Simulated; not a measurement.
# LaGe2Au2, a composed functional: a self-consistent calculation at fixed positions

Program: an electronic-structure code (development build), plane waves with its own PAW datasets. The cell is a known structure type with other elements put in, at an estimated volume. It was generated, and needn't be a real material.

## Input

Lengths are in Å, energies in eV and positions fractional. Keys for the starting density, mixing and convergence are left out.

```yaml
crystal:
  lattice:
    - [0.0, 4.380321, 0.0]
    - [4.380321, 0.0, 0.0]
    - [2.190161, 2.190161, -5.140843]
  atoms:
    - { symbol: La, position: [0.0, 0.0, 0.0] }
    - { symbol: Ge, position: [0.39, 0.39, 0.22] }
    - { symbol: Ge, position: [0.61, 0.61, 0.78] }
    - { symbol: Au, position: [0.75, 0.25, 0.5] }
    - { symbol: Au, position: [0.25, 0.75, 0.5] }
kpoints:
  mp_grid: { grid: [5, 5, 4], shift: [0.0, 0.0, 0.0] }
magnetization:
  spin_polarized: false
scf:
  occupations: { method: fermi_dirac }
  lower_state_search: "off"
hamiltonian:
  pseudopotentials: { kind: paw }
  xc: { exchange: r2scan, correlation: pbesol }
basis:
  ecutwfc: 500
```

## Result

- Free energy: -41249.2229 eV per cell, -8249.8446 eV per atom (its zero depends on the PAW datasets)
- Energy extrapolated to zero smearing: -41249.2040 eV per cell
- Valence electrons: 77
- k-points at the start of the run: 33
- Spin: not polarised

Electrons near each atom are the smooth valence density's integral over a sphere (radii in Å: La 1.40, Ge 1.40, Au 1.40). The spheres may overlap, only waves up to 11 Å⁻¹ are summed, and the values aren't ionic charges.

| Atom | Electrons |
|---|---|
| La 1 | 8.21 |
| Ge 2 | 13.34 |
| Ge 3 | 13.34 |
| Au 4 | 18.04 |
| Au 5 | 18.04 |

Long-wave Fourier components of the smooth valence density, as its integral over the cell times exp(-iG·r), in electrons:

| h k l | d, Å | Re | Im |
|---|---|---|---|
| 0 0 1 | 5.141 | -19.9 | 0.00 |
| 0 1 0 | 4.030 | -11.3 | 0.00 |
| 0 1 1 | 4.030 | -11.3 | 0.00 |
| 1 0 0 | 4.030 | -11.3 | 0.00 |
| 1 0 1 | 4.030 | -11.3 | 0.00 |
| 1 1 1 | 3.097 | -0.32 | 0.00 |
| 1 -1 0 | 3.097 | -0.32 | 0.00 |
| 0 1 2 | 2.699 | 11.9 | 0.00 |
| 0 1 -1 | 2.699 | 11.9 | 0.00 |
| 1 0 2 | 2.699 | 11.9 | 0.00 |
| 1 0 -1 | 2.699 | 11.9 | 0.00 |
| 1 1 2 | 2.653 | 27.3 | 0.00 |
| 1 1 0 | 2.653 | 27.3 | 0.00 |
| 1 -1 1 | 2.653 | 27.3 | 0.00 |

This state isn't known to be the ground state.
